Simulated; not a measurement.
# Si4Rh4Nb5, a composed functional: a self-consistent calculation at fixed positions

Program: an electronic-structure code (development build), plane waves with its own PAW datasets. The cell is a known structure type with other elements put in, at an estimated volume. It was generated, and needn't be a real material.

## Input

Lengths are in Å, energies in eV and positions fractional. Keys for the starting density, mixing and convergence are left out.

```yaml
crystal:
  lattice:
    - [0.0, 0.0, 3.588129]
    - [5.078033, -5.078033, 1.794064]
    - [5.078033, 5.078033, -1.794064]
  atoms:
    - { symbol: Si, position: [0.2481, 0.1923, 0.6885] }
    - { symbol: Si, position: [0.4404, 0.3115, 0.1923] }
    - { symbol: Si, position: [0.7519, 0.8077, 0.3115] }
    - { symbol: Si, position: [0.5596, 0.6885, 0.8077] }
    - { symbol: Rh, position: [0.39695, 0.68469, 0.47859] }
    - { symbol: Rh, position: [0.08164, 0.52141, 0.68469] }
    - { symbol: Rh, position: [0.60305, 0.31531, 0.52141] }
    - { symbol: Rh, position: [0.91836, 0.47859, 0.31531] }
    - { symbol: Nb, position: [0.12863, 0.06713, 0.32439] }
    - { symbol: Nb, position: [0.19576, 0.67561, 0.06713] }
    - { symbol: Nb, position: [0.87137, 0.93287, 0.67561] }
    - { symbol: Nb, position: [0.80424, 0.32439, 0.93287] }
    - { symbol: Nb, position: [0.5, 0.0, 0.0] }
kpoints:
  mp_grid: { grid: [5, 3, 3], shift: [0.5, 0.5, 0.5] }
magnetization:
  spin_polarized: false
scf:
  occupations: { method: fermi_dirac }
  lower_state_search: "off"
hamiltonian:
  pseudopotentials: { kind: paw }
  xc:
    exchange: { pbe: { weight: 1.0, kappa: 0.91, mu: 0.1997 } }
    correlation: lyp
basis:
  ecutwfc: 420
```

## Result

- Free energy: -50782.6929 eV per cell, -3906.3610 eV per atom (its zero depends on the PAW datasets)
- Energy extrapolated to zero smearing: -50782.5748 eV per cell
- Valence electrons: 149
- k-points at the start of the run: 23
- Spin: not polarised

Electrons near each atom are the smooth valence density's integral over a sphere (radii in Å: Si 1.40, Rh 1.40, Nb 1.40). The spheres may overlap, only waves up to 11 Å⁻¹ are summed, and the values aren't ionic charges.

| Atom | Electrons |
|---|---|
| Si 1 | 4.30 |
| Si 2 | 4.30 |
| Si 3 | 4.30 |
| Si 4 | 4.30 |
| Rh 5 | 16.90 |
| Rh 6 | 16.90 |
| Rh 7 | 16.90 |
| Rh 8 | 16.90 |
| Nb 9 | 11.46 |
| Nb 10 | 11.46 |
| Nb 11 | 11.46 |
| Nb 12 | 11.46 |
| Nb 13 | 11.55 |

Long-wave Fourier components of the smooth valence density, as its integral over the cell times exp(-iG·r), in electrons:

| h k l | d, Å | Re | Im |
|---|---|---|---|
| 0 0 1 | 7.181 | -21.4 | 0.00 |
| 0 1 0 | 7.181 | -21.4 | 0.00 |
| 0 1 1 | 5.078 | 14.7 | 0.00 |
| 0 1 -1 | 5.078 | 14.7 | 0.00 |
| 0 0 2 | 3.591 | 11.2 | 0.00 |
| 0 2 0 | 3.591 | 11.2 | 0.00 |
| 1 0 -1 | 3.383 | 6.99 | 0.00 |
| 1 1 0 | 3.383 | 6.99 | 0.00 |
| 1 1 -1 | 3.383 | 6.99 | 0.00 |
| 1 0 0 | 3.383 | 6.99 | 0.00 |
| 0 2 1 | 3.212 | -6.03 | 0.00 |
| 0 1 2 | 3.212 | 9.55 | 0.00 |
| 0 2 -1 | 3.212 | 9.55 | 0.00 |
| 0 1 -2 | 3.212 | -6.04 | 0.00 |

This state isn't known to be the ground state.
